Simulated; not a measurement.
# Se6Yb2Nd2, r2SCAN: a self-consistent calculation at fixed positions

Program: an electronic-structure code (development build), plane waves with its own PAW datasets. The cell is disordered. It was generated, and needn't be a real material.

## Input

Lengths are in Å, energies in eV and positions fractional. Keys for the starting density, mixing and convergence are left out.

```yaml
crystal:
  lattice:
    - [6.50212, 1.029187, 0.797644]
    - [-0.509184, 7.235329, -0.512054]
    - [-0.893233, -0.22221, 6.061938]
  atoms:
    - { symbol: Se, position: [0.889301, 0.927384, 0.508272] }
    - { symbol: Se, position: [0.864573, 0.476803, 0.079648] }
    - { symbol: Yb, position: [0.607024, 0.036603, 0.124499] }
    - { symbol: Yb, position: [0.076777, 0.814076, 0.950284] }
    - { symbol: Se, position: [0.181655, 0.243683, 0.160251] }
    - { symbol: Se, position: [0.193149, 0.678277, 0.405567] }
    - { symbol: Se, position: [0.760527, 0.237788, 0.743955] }
    - { symbol: Se, position: [0.493845, 0.457031, 0.226551] }
    - { symbol: Nd, position: [0.596837, 0.656308, 0.700421] }
    - { symbol: Nd, position: [0.299627, 0.148772, 0.648076] }
kpoints:
  mp_grid: { grid: [3, 3, 3], shift: [0.0, 0.0, 0.0] }
magnetization:
  spin_polarized: false
scf:
  occupations: { method: fermi_dirac }
  lower_state_search: standard
hamiltonian:
  pseudopotentials: { kind: paw }
  xc: r2scan
basis:
  ecutwfc: 500
```

## Result

- Free energy: -75173.0385 eV per cell, -7517.3039 eV per atom (its zero depends on the PAW datasets)
- Energy extrapolated to zero smearing: -75172.5600 eV per cell
- Valence electrons: 172
- k-points at the start of the run: 14
- Spin: not polarised

Electrons near each atom are the smooth valence density's integral over a sphere (radii in Å: Se 1.40, Yb 1.40, Nd 1.40). The spheres may overlap, only waves up to 11 Å⁻¹ are summed, and the values aren't ionic charges.

| Atom | Electrons |
|---|---|
| Se 1 | 15.05 |
| Se 2 | 14.97 |
| Yb 3 | 21.99 |
| Yb 4 | 21.96 |
| Se 5 | 15.02 |
| Se 6 | 14.97 |
| Se 7 | 15.00 |
| Se 8 | 14.97 |
| Nd 9 | 11.46 |
| Nd 10 | 11.45 |

Long-wave Fourier components of the smooth valence density, as its integral over the cell times exp(-iG·r), in electrons:

| h k l | d, Å | Re | Im |
|---|---|---|---|
| 0 1 0 | 7.218 | 10.2 | -0.23 |
| 1 0 0 | 6.610 | 7.66 | 6.51 |
| 0 0 1 | 6.102 | 21.0 | -15.2 |
| 1 1 0 | 5.067 | 15.5 | 24.3 |
| 0 1 -1 | 4.891 | 5.38 | -20.8 |
| 1 -1 0 | 4.702 | -3.29 | -16.2 |
| 1 0 -1 | 4.534 | 17.5 | -2.11 |
| 0 1 1 | 4.459 | -7.17 | 3.54 |
| 1 0 1 | 4.434 | -8.84 | 16.5 |
| 1 1 -1 | 4.067 | -28.7 | -19.9 |
| 1 -1 1 | 3.809 | -10.4 | -17.2 |
| 1 1 1 | 3.749 | 2.27 | 9.89 |
| 1 -1 -1 | 3.646 | -29.3 | -17.9 |
| 0 2 0 | 3.609 | -4.11 | -3.05 |

This state isn't known to be the ground state.
